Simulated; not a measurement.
# Li4Cd2Sn2Se8, BLYP: a self-consistent calculation at fixed positions

Program: an electronic-structure code (development build), plane waves with its own PAW datasets. The cell is a known structure type with other elements put in, at an estimated volume. It was generated, and needn't be a real material.

## Input

Lengths are in Å, energies in eV and positions fractional. Keys for the starting density, mixing and convergence are left out.

```yaml
crystal:
  lattice:
    - [6.723672, 0.0, 0.0]
    - [0.0, 7.071181, 0.0]
    - [-0.007302, 0.0, 8.3718]
  atoms:
    - { symbol: Li, position: [0.375, 0.159, 0.358] }
    - { symbol: Li, position: [0.875, 0.841, 0.858] }
    - { symbol: Li, position: [0.371, 0.6693, 0.092] }
    - { symbol: Li, position: [0.871, 0.3307, 0.592] }
    - { symbol: Cd, position: [0.36664, 0.67509, 0.61002] }
    - { symbol: Cd, position: [0.86664, 0.32491, 0.11002] }
    - { symbol: Sn, position: [0.86643, 0.82667, 0.35889] }
    - { symbol: Sn, position: [0.36643, 0.17333, 0.85889] }
    - { symbol: Se, position: [0.48956, 0.8181, 0.36109] }
    - { symbol: Se, position: [0.98956, 0.1819, 0.86109] }
    - { symbol: Se, position: [0.48933, 0.343, 0.61073] }
    - { symbol: Se, position: [0.98933, 0.657, 0.11073] }
    - { symbol: Se, position: [0.48955, 0.83501, 0.8544] }
    - { symbol: Se, position: [0.98955, 0.16499, 0.3544] }
    - { symbol: Se, position: [0.997, 0.67102, 0.60871] }
    - { symbol: Se, position: [0.497, 0.32898, 0.10871] }
kpoints:
  mp_grid: { grid: [3, 3, 2], shift: [0.5, 0.0, 0.0] }
magnetization:
  spin_polarized: false
scf:
  occupations: { method: fermi_dirac }
  lower_state_search: "off"
hamiltonian:
  pseudopotentials: { kind: paw }
  xc: blyp
basis:
  ecutwfc: 420
```

## Result

- Free energy: -73294.6900 eV per cell, -4580.9181 eV per atom (its zero depends on the PAW datasets)
- Energy extrapolated to zero smearing: -73294.6899 eV per cell
- Valence electrons: 208
- k-points at the start of the run: 8
- Spin: not polarised

Electrons near each atom are the smooth valence density's integral over a sphere (radii in Å: Li 1.40, Cd 1.40, Sn 1.40, Se 1.40). The spheres may overlap, only waves up to 11 Å⁻¹ are summed, and the values aren't ionic charges.

| Atom | Electrons |
|---|---|
| Li 1 | 2.78 |
| Li 2 | 2.78 |
| Li 3 | 2.82 |
| Li 4 | 2.82 |
| Cd 5 | 19.05 |
| Cd 6 | 19.05 |
| Sn 7 | 12.35 |
| Sn 8 | 12.35 |
| Se 9 | 15.18 |
| Se 10 | 15.18 |
| Se 11 | 15.16 |
| Se 12 | 15.16 |
| Se 13 | 15.18 |
| Se 14 | 15.18 |
| Se 15 | 15.17 |
| Se 16 | 15.17 |

Long-wave Fourier components of the smooth valence density, as its integral over the cell times exp(-iG·r), in electrons:

| h k l | d, Å | Re | Im |
|---|---|---|---|
| 0 1 0 | 7.071 | -7.98 | 0.00 |
| 0 1 1 | 5.402 | -5.12 | -33.2 |
| 0 1 -1 | 5.402 | 5.12 | -33.2 |
| 1 0 -1 | 5.245 | -17.3 | 32.3 |
| 1 0 1 | 5.240 | 33.8 | -13.4 |
| 1 1 0 | 4.873 | 9.30 | -8.78 |
| 1 -1 0 | 4.873 | -9.30 | 8.78 |
| 1 1 -1 | 4.212 | -9.45 | -12.1 |
| 1 -1 -1 | 4.212 | -9.45 | -12.1 |
| 1 1 1 | 4.210 | -13.8 | -10.1 |
| 1 -1 1 | 4.210 | -13.8 | -10.1 |
| 0 0 2 | 4.186 | 1.51 | -11.8 |
| 0 1 2 | 3.602 | -15.2 | 72.2 |
| 0 1 -2 | 3.602 | -15.2 | -72.2 |

This state isn't known to be the ground state.
